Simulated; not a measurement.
# F6PdCo, PBE: a self-consistent calculation at fixed positions

Program: an electronic-structure code (development build), plane waves with its own PAW datasets. The cell is a known structure type with other elements put in, then strained and with its atoms displaced. It was generated, and needn't be a real material.

## Input

Lengths are in Å, energies in eV and positions fractional. Keys for the starting density, mixing and convergence are left out.

```yaml
crystal:
  lattice:
    - [2.361858, 4.353776, -0.048235]
    - [-2.427429, 4.391634, -0.107051]
    - [0.076079, -2.997788, 4.68585]
  atoms:
    - { symbol: F, position: [0.227083, 0.626364, 0.769602] }
    - { symbol: F, position: [0.905657, 0.230579, 0.777703] }
    - { symbol: F, position: [0.627513, 0.901951, 0.77492] }
    - { symbol: F, position: [0.749114, 0.377787, 0.219109] }
    - { symbol: F, position: [0.104145, 0.75385, 0.234554] }
    - { symbol: F, position: [0.387416, 0.085431, 0.232747] }
    - { symbol: Pd, position: [0.990107, 0.014664, 0.007302], spin: 1, spin_axis: [0.28641, -0.11292, 0.95143] }
    - { symbol: Co, position: [0.519734, 0.485882, 0.501038], spin: 3, spin_axis: [0.17109, 0.74482, -0.64496] }
kpoints:
  mp_grid: { grid: [5, 5, 4], shift: [0.0, 0.0, 0.0] }
magnetization:
  noncollinear: true
  spin_orbit: false
scf:
  occupations: { method: cold, width: 0.0992 }
hamiltonian:
  pseudopotentials: { kind: paw }
  xc: pbe
basis:
  ecutwfc: 420
```

## Result

- Free energy: -16943.1877 eV per cell, -2117.8985 eV per atom (its zero depends on the PAW datasets)
- Energy extrapolated to zero smearing: -16943.1877 eV per cell
- Valence electrons: 77
- k-points at the start of the run: 51
- Spin: spinor wavefunctions
- Total spin moment of the cell: about (0.5, 2.3, -1.9) μB

Electrons near each atom are the smooth valence density's integral over a sphere (radii in Å: F 0.96, Pd 1.40, Co 1.39). The spheres may overlap, only waves up to 11 Å⁻¹ are summed, and the values aren't ionic charges. The spin moments are the program's own, under a smooth weight round each atom that overlaps its neighbours', so an atom can show some of a neighbour's spin and they needn't add up to the total.

| Atom | Electrons | Spin moment (x, y, z), μB |
|---|---|---|
| F 1 | 6.75 | 0.01, 0.06, -0.05 |
| F 2 | 6.75 | 0.02, 0.09, -0.07 |
| F 3 | 6.75 | 0.02, 0.08, -0.07 |
| F 4 | 6.84 | 0.02, 0.09, -0.07 |
| F 5 | 6.70 | 0.02, 0.08, -0.07 |
| F 6 | 6.73 | 0.02, 0.09, -0.07 |
| Pd 7 | 19.02 | 0.01, 0.02, -0.02 |
| Co 8 | 16.15 | 0.47, 1.95, -1.64 |

Long-wave Fourier components of the smooth valence density, as its integral over the cell times exp(-iG·r), in electrons:

| h k l | d, Å | Re | Im |
|---|---|---|---|
| 0 0 1 | 4.631 | 5.32 | -0.59 |
| 1 1 -1 | 4.212 | 2.55 | 0.43 |
| 1 0 0 | 4.001 | 1.60 | 2.67 |
| 0 1 0 | 4.001 | 2.10 | -1.85 |
| 0 1 -1 | 3.672 | 29.2 | -0.16 |
| 1 1 0 | 3.642 | 29.8 | -0.12 |
| 1 0 -1 | 3.571 | 29.2 | -0.74 |
| 1 1 -2 | 2.767 | 20.3 | 0.03 |
| 1 0 1 | 2.675 | 19.3 | 0.64 |
| 0 1 1 | 2.635 | 19.2 | -0.60 |
| 1 2 -1 | 2.505 | 6.10 | -1.18 |
| 2 1 -1 | 2.473 | 8.11 | -1.22 |
| 1 -1 0 | 2.394 | 5.69 | -0.95 |
| 0 1 -2 | 2.363 | -2.71 | -2.73 |

This state isn't known to be the ground state.
